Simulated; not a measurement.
# Sn2H8, PBE: a self-consistent calculation at fixed positions

Program: an electronic-structure code (development build), plane waves with its own PAW datasets. The cell is strained, with displaced atoms. It was generated, and needn't be a real material.

## Input

Lengths are in Å, energies in eV and positions fractional. Keys for the starting density, mixing and convergence are left out.

```yaml
crystal:
  lattice:
    - [-6.5e-05, 4.559052, -0.050017]
    - [4.561807, -2.27959, 0.014733]
    - [-0.139837, 2.363534, -7.521998]
  atoms:
    - { symbol: Sn, position: [0.911261, 0.722013, 0.748613] }
    - { symbol: Sn, position: [0.057052, 0.228479, 0.24967] }
    - { symbol: H, position: [0.98347, 0.466626, 0.795169] }
    - { symbol: H, position: [0.357354, 0.074037, 0.675801] }
    - { symbol: H, position: [0.022466, 0.554049, 0.192866] }
    - { symbol: H, position: [0.699181, 0.929816, 0.282177] }
    - { symbol: H, position: [0.755764, 0.649319, 0.561075] }
    - { symbol: H, position: [0.671983, 0.833191, 0.929035] }
    - { symbol: H, position: [0.24347, 0.372885, 0.424658] }
    - { symbol: H, position: [0.296497, 0.150543, 0.087938] }
kpoints:
  mp_grid: { grid: [5, 4, 3], shift: [0.0, 0.5, 0.0] }
magnetization:
  spin_polarized: false
scf:
  occupations: { method: fermi_dirac }
  lower_state_search: "off"
hamiltonian:
  pseudopotentials: { kind: paw }
  xc: pbe
basis:
  ecutwfc: 420
```

## Result

- Free energy: -12171.7297 eV per cell, -1217.1730 eV per atom (its zero depends on the PAW datasets)
- Energy extrapolated to zero smearing: -12171.7297 eV per cell
- Valence electrons: 36
- k-points at the start of the run: 30
- Spin: not polarised

Electrons near each atom are the smooth valence density's integral over a sphere (radii in Å: Sn 1.40, H 0.66). The spheres may overlap, only waves up to 11 Å⁻¹ are summed, and the values aren't ionic charges.

| Atom | Electrons |
|---|---|
| Sn 1 | 12.53 |
| Sn 2 | 12.69 |
| H 3 | 0.71 |
| H 4 | 0.57 |
| H 5 | 0.61 |
| H 6 | 0.69 |
| H 7 | 0.64 |
| H 8 | 0.66 |
| H 9 | 0.64 |
| H 10 | 0.76 |

Long-wave Fourier components of the smooth valence density, as its integral over the cell times exp(-iG·r), in electrons:

| h k l | d, Å | Re | Im |
|---|---|---|---|
| 0 0 1 | 7.496 | -0.18 | -0.23 |
| 0 1 0 | 4.561 | -0.69 | 0.12 |
| 1 -1 1 | 3.961 | 18.3 | -1.08 |
| 1 0 1 | 3.948 | -8.81 | -1.08 |
| 0 1 -1 | 3.925 | 20.3 | 3.10 |
| 1 0 0 | 3.923 | 17.9 | 1.74 |
| 1 -1 0 | 3.907 | 8.73 | -0.39 |
| 0 1 1 | 3.868 | -18.7 | -3.06 |
| 0 0 2 | 3.748 | -19.8 | -0.66 |
| 1 -1 2 | 3.202 | -7.81 | 0.33 |
| 1 0 2 | 3.179 | -17.0 | -1.68 |
| 1 0 -1 | 3.140 | 7.76 | 0.95 |
| 1 -1 -1 | 3.118 | -16.8 | 1.40 |
| 0 1 -2 | 2.919 | 0.49 | 0.51 |

This state isn't known to be the ground state.
